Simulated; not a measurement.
# CaCuO2, a composed functional: a self-consistent calculation at fixed positions

Program: an electronic-structure code (development build), plane waves with its own PAW datasets. The cell is strained, with displaced atoms. It was generated, and needn't be a real material.

## Input

Lengths are in Å, energies in eV and positions fractional. Keys for the starting density, mixing and convergence are left out.

```yaml
crystal:
  lattice:
    - [3.937317, 0.081295, 0.040676]
    - [0.081295, 3.761039, 0.041441]
    - [0.033516, 0.034146, 3.308229]
  atoms:
    - { symbol: Ca, position: [0.504563, 0.493474, 0.494846], spin: 0.0 }
    - { symbol: Cu, position: [0.995237, 0.011489, 0.981929], spin: 1.0 }
    - { symbol: O, position: [0.970171, 0.522026, 0.987854], spin: 0.0 }
    - { symbol: O, position: [0.494462, 0.001582, 0.988283], spin: 0.0 }
kpoints:
  mp_grid: { grid: [5, 5, 5], shift: [0, 0, 0] }
magnetization:
  spin_polarized: true
scf:
  occupations: { method: cold, width: 0.1141 }
hamiltonian:
  pseudopotentials: { kind: paw }
  xc:
    exchange: pbe
    correlation: pbe
    exx: { coeff: 0.351, omega: 0.317 }
basis:
  ecutwfc: 420
```

## Result

- Free energy: -9577.5594 eV per cell, -2394.3899 eV per atom (its zero depends on the PAW datasets)
- Energy extrapolated to zero smearing: -9577.5596 eV per cell
- Valence electrons: 41
- k-points at the start of the run: 63
- Spin: collinear
- Total spin moment of the cell: about -0.1 μB

Electrons near each atom are the smooth valence density's integral over a sphere (radii in Å: Ca 1.40, Cu 1.40, O 0.95). The spheres may overlap, only waves up to 11 Å⁻¹ are summed, and the values aren't ionic charges. The spin moments are the program's own, from other spheres that don't overlap.

| Atom | Electrons | Spin moment, μB |
|---|---|---|
| Ca 1 | 8.47 | 0.00 |
| Cu 2 | 19.30 | -0.03 |
| O 3 | 5.74 | -0.01 |
| O 4 | 5.70 | -0.01 |

Long-wave Fourier components of the smooth valence density, as its integral over the cell times exp(-iG·r), in electrons:

| h k l | d, Å | Re | Im |
|---|---|---|---|
| 1 0 0 | 3.934 | 9.03 | 1.46 |
| 0 1 0 | 3.758 | 9.10 | -0.75 |
| 0 0 1 | 3.307 | 18.6 | 2.24 |
| 1 1 0 | 2.776 | 10.6 | -0.86 |
| 1 -1 0 | 2.662 | 10.6 | -0.49 |
| 1 0 1 | 2.557 | 18.0 | 2.54 |
| 0 1 1 | 2.509 | 18.0 | 1.38 |
| 1 0 -1 | 2.507 | 17.9 | -0.81 |
| 0 1 -1 | 2.458 | 17.6 | -1.89 |
| 1 1 1 | 2.158 | 1.46 | -0.07 |
| 1 1 -1 | 2.096 | 1.48 | -1.53 |
| 1 -1 -1 | 2.075 | 1.77 | -0.44 |
| 1 -1 1 | 2.072 | 1.66 | 1.04 |
| 2 0 0 | 1.967 | 20.5 | 1.76 |

A later search on this cell and these settings reached a state 118 meV per atom lower, so the state above isn't the ground state.
